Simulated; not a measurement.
# AlP, a composed functional: a self-consistent calculation at fixed positions

Program: an electronic-structure code (development build), plane waves with its own PAW datasets. The cell is a known structure type with other elements put in, at an estimated volume, with no exact symmetry. It was generated, and needn't be a real material.

## Input

Lengths are in Å, energies in eV and positions fractional. Keys for the starting density, mixing and convergence are left out.

```yaml
crystal:
  lattice:
    - [-0.00594962, 2.70439361, 2.6945316]
    - [2.70022669, -0.00103005, 2.68961203]
    - [2.69912307, 2.69836942, 7.357e-05]
  atoms:
    - { symbol: Al, position: [0.004025, 0.999388, 0.001981] }
    - { symbol: P, position: [0.288037, 0.221625, 0.238534] }
kpoints:
  mp_grid: { grid: [6, 6, 6], shift: [0.5, 0.0, 0.0] }
magnetization:
  spin_polarized: false
scf:
  occupations: { method: gaussian, width: 0.0444 }
  lower_state_search: "off"
hamiltonian:
  pseudopotentials: { kind: paw }
  xc: { exchange: r2scan, correlation: pbesol }
basis:
  ecutwfc: 500
```

## Result

- Free energy: -1305.8461 eV per cell, -652.9231 eV per atom (its zero depends on the PAW datasets)
- Energy extrapolated to zero smearing: -1305.8461 eV per cell
- Valence electrons: 8
- k-points at the start of the run: 108
- Spin: not polarised

Electrons near each atom are the smooth valence density's integral over a sphere (radii in Å: Al 1.40, P 1.39). The spheres may overlap, only waves up to 11 Å⁻¹ are summed, and the values aren't ionic charges.

| Atom | Electrons |
|---|---|
| Al 1 | 2.40 |
| P 2 | 4.90 |

Long-wave Fourier components of the smooth valence density, as its integral over the cell times exp(-iG·r), in electrons:

| h k l | d, Å | Re | Im |
|---|---|---|---|
| 1 0 0 | 3.123 | 0.07 | -2.05 |
| 0 1 0 | 3.115 | 0.93 | -2.02 |
| 1 1 1 | 3.114 | 0.54 | 2.05 |
| 0 0 1 | 3.114 | 0.71 | -2.06 |
| 0 1 1 | 2.703 | -1.10 | -0.36 |
| 1 0 1 | 2.702 | -1.13 | 0.23 |
| 1 1 0 | 2.692 | -1.13 | 0.08 |
| 1 -1 0 | 1.913 | 0.01 | -0.05 |
| 1 0 -1 | 1.909 | -0.01 | -0.04 |
| 2 1 1 | 1.909 | -0.03 | -0.02 |
| 1 1 2 | 1.908 | 0.03 | 0.02 |
| 1 2 1 | 1.906 | 0.03 | 0.03 |
| 0 1 -1 | 1.905 | 0.06 | 0.01 |
| 1 -1 -1 | 1.631 | -0.28 | -0.16 |

This state isn't known to be the ground state.
